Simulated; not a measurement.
# O3TiLa, PBE +U: a self-consistent calculation at fixed positions

Program: an electronic-structure code (development build), plane waves with its own PAW datasets. The cell is strained, with displaced atoms. It was generated, and needn't be a real material.

## Input

Lengths are in Å, energies in eV and positions fractional. Keys for the starting density, mixing and convergence are left out.

```yaml
crystal:
  lattice:
    - [3.996978, 0.010335, -0.048457]
    - [0.010335, 3.832741, 0.050325]
    - [-0.048457, 0.050325, 3.944564]
  atoms:
    - { symbol: O, position: [0.525657, 0.508257, 0.976184] }
    - { symbol: O, position: [0.991164, 0.49317, 0.514226] }
    - { symbol: O, position: [0.488006, 0.000264, 0.495079] }
    - { symbol: Ti, position: [0.501119, 0.521143, 0.496381], spin: 1.0 }
    - { symbol: La, position: [0.0142, 0.011922, 0.001564] }
kpoints:
  mp_grid: { grid: [5, 5, 5], shift: [0.0, 0.0, 0.0] }
magnetization:
  spin_polarized: true
scf:
  occupations: { method: fermi_dirac }
hamiltonian:
  pseudopotentials: { kind: paw }
  xc: pbe
  hubbard:
    projectors: all-electron-ortho-atomic
    sites: [{ species: Ti, l: d, u_eff: 2.24 }]
basis:
  ecutwfc: 420
```

## Result

- Free energy: -10458.1694 eV per cell, -2091.6339 eV per atom (its zero depends on the PAW datasets)
- Energy extrapolated to zero smearing: -10458.1351 eV per cell
- Valence electrons: 41
- k-points at the start of the run: 63
- Spin: collinear
- Total spin moment of the cell: about 0.7 μB

Electrons near each atom are the smooth valence density's integral over a sphere (radii in Å: O 0.95, Ti 1.40, La 1.40). The spheres may overlap, only waves up to 11 Å⁻¹ are summed, and the values aren't ionic charges. The spin moments are the program's own, from other spheres that don't overlap.

| Atom | Electrons | Spin moment, μB |
|---|---|---|
| O 1 | 5.75 | -0.01 |
| O 2 | 5.74 | -0.01 |
| O 3 | 5.79 | -0.02 |
| Ti 4 | 12.23 | 0.37 |
| La 5 | 8.17 | 0.09 |

Eigenvalues of the Hubbard occupation matrices (spin up; spin down):

- Ti 4 3d: 0.25 0.26 0.27 0.35 0.42; 0.14 0.14 0.15 0.24 0.26

Long-wave Fourier components of the smooth valence density, as the integral over the cell of the density times exp(-iG·r), in electrons:

| h k l | d, Å | Re | Im |
|---|---|---|---|
| 1 0 0 | 3.996 | -7.91 | 0.25 |
| 0 0 1 | 3.943 | -8.00 | 0.81 |
| 0 1 0 | 3.832 | -7.91 | 0.75 |
| 1 0 -1 | 2.842 | 6.50 | 0.41 |
| 0 1 1 | 2.784 | 6.01 | -1.81 |
| 1 1 0 | 2.774 | 5.83 | -3.19 |
| 1 0 1 | 2.773 | 5.96 | 0.41 |
| 1 -1 0 | 2.758 | 5.88 | -0.05 |
| 0 1 -1 | 2.713 | 5.75 | 0.29 |
| 1 -1 -1 | 2.299 | 7.35 | -1.00 |
| 1 1 1 | 2.271 | 7.30 | 0.47 |
| 1 1 -1 | 2.267 | 7.05 | 0.13 |
| 1 -1 1 | 2.223 | 7.10 | -0.61 |
| 2 0 0 | 1.998 | 15.1 | -0.48 |

This state isn't known to be the ground state.
